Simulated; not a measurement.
# Ge2Cd2Ba, PBE: a self-consistent calculation at fixed positions

Program: an electronic-structure code (development build), plane waves with its own PAW datasets. The cell is strained, with displaced atoms. It was generated, and needn't be a real material.

## Input

Lengths are in Å, energies in eV and positions fractional. Keys for the starting density, mixing and convergence are left out.

```yaml
crystal:
  lattice:
    - [-0.024067, 4.534675, 0.063756]
    - [4.608685, -0.024067, -0.017668]
    - [2.313912, 2.177347, -5.467168]
  atoms:
    - { symbol: Ge, position: [0.343088, 0.363403, 0.239149] }
    - { symbol: Ge, position: [0.608851, 0.623798, 0.759874] }
    - { symbol: Cd, position: [0.724165, 0.261073, 0.483585] }
    - { symbol: Cd, position: [0.254593, 0.707468, 0.502095] }
    - { symbol: Ba, position: [0.035867, 0.051335, 0.970605] }
kpoints:
  mp_grid: { grid: [4, 4, 4], shift: [0.0, 0.0, 0.0] }
magnetization:
  spin_polarized: false
scf:
  occupations: { method: fermi_dirac }
  lower_state_search: "off"
hamiltonian:
  pseudopotentials: { kind: paw }
  xc: pbe
basis:
  ecutwfc: 420
```

## Result

- Free energy: -31049.5294 eV per cell, -6209.9059 eV per atom (its zero depends on the PAW datasets)
- Energy extrapolated to zero smearing: -31049.5060 eV per cell
- Valence electrons: 78
- k-points at the start of the run: 36
- Spin: not polarised

Electrons near each atom are the smooth valence density's integral over a sphere (radii in Å: Ge 1.40, Cd 1.40, Ba 1.40). The spheres may overlap, only waves up to 11 Å⁻¹ are summed, and the values aren't ionic charges.

| Atom | Electrons |
|---|---|
| Ge 1 | 13.04 |
| Ge 2 | 13.01 |
| Cd 3 | 18.94 |
| Cd 4 | 18.94 |
| Ba 5 | 7.43 |

Long-wave Fourier components of the smooth valence density, as its integral over the cell times exp(-iG·r), in electrons:

| h k l | d, Å | Re | Im |
|---|---|---|---|
| 0 0 1 | 5.489 | -26.5 | -0.27 |
| 0 1 1 | 4.261 | -8.62 | -1.04 |
| 0 1 0 | 4.238 | -15.7 | -2.95 |
| 1 0 0 | 4.232 | -12.8 | -3.77 |
| 1 0 1 | 4.149 | -7.25 | -2.41 |
| 1 -1 0 | 3.249 | -3.36 | 3.49 |
| 1 1 1 | 3.215 | -4.48 | -3.41 |
| 1 0 -1 | 2.887 | 17.0 | 0.71 |
| 0 1 2 | 2.876 | 12.8 | 0.41 |
| 0 1 -1 | 2.855 | 21.4 | -0.69 |
| 1 -1 -1 | 2.827 | 29.1 | -2.11 |
| 1 0 2 | 2.809 | 8.11 | 1.25 |
| 1 1 0 | 2.792 | 26.1 | 2.42 |
| 1 -1 1 | 2.765 | 28.3 | 1.27 |

This state isn't known to be the ground state.
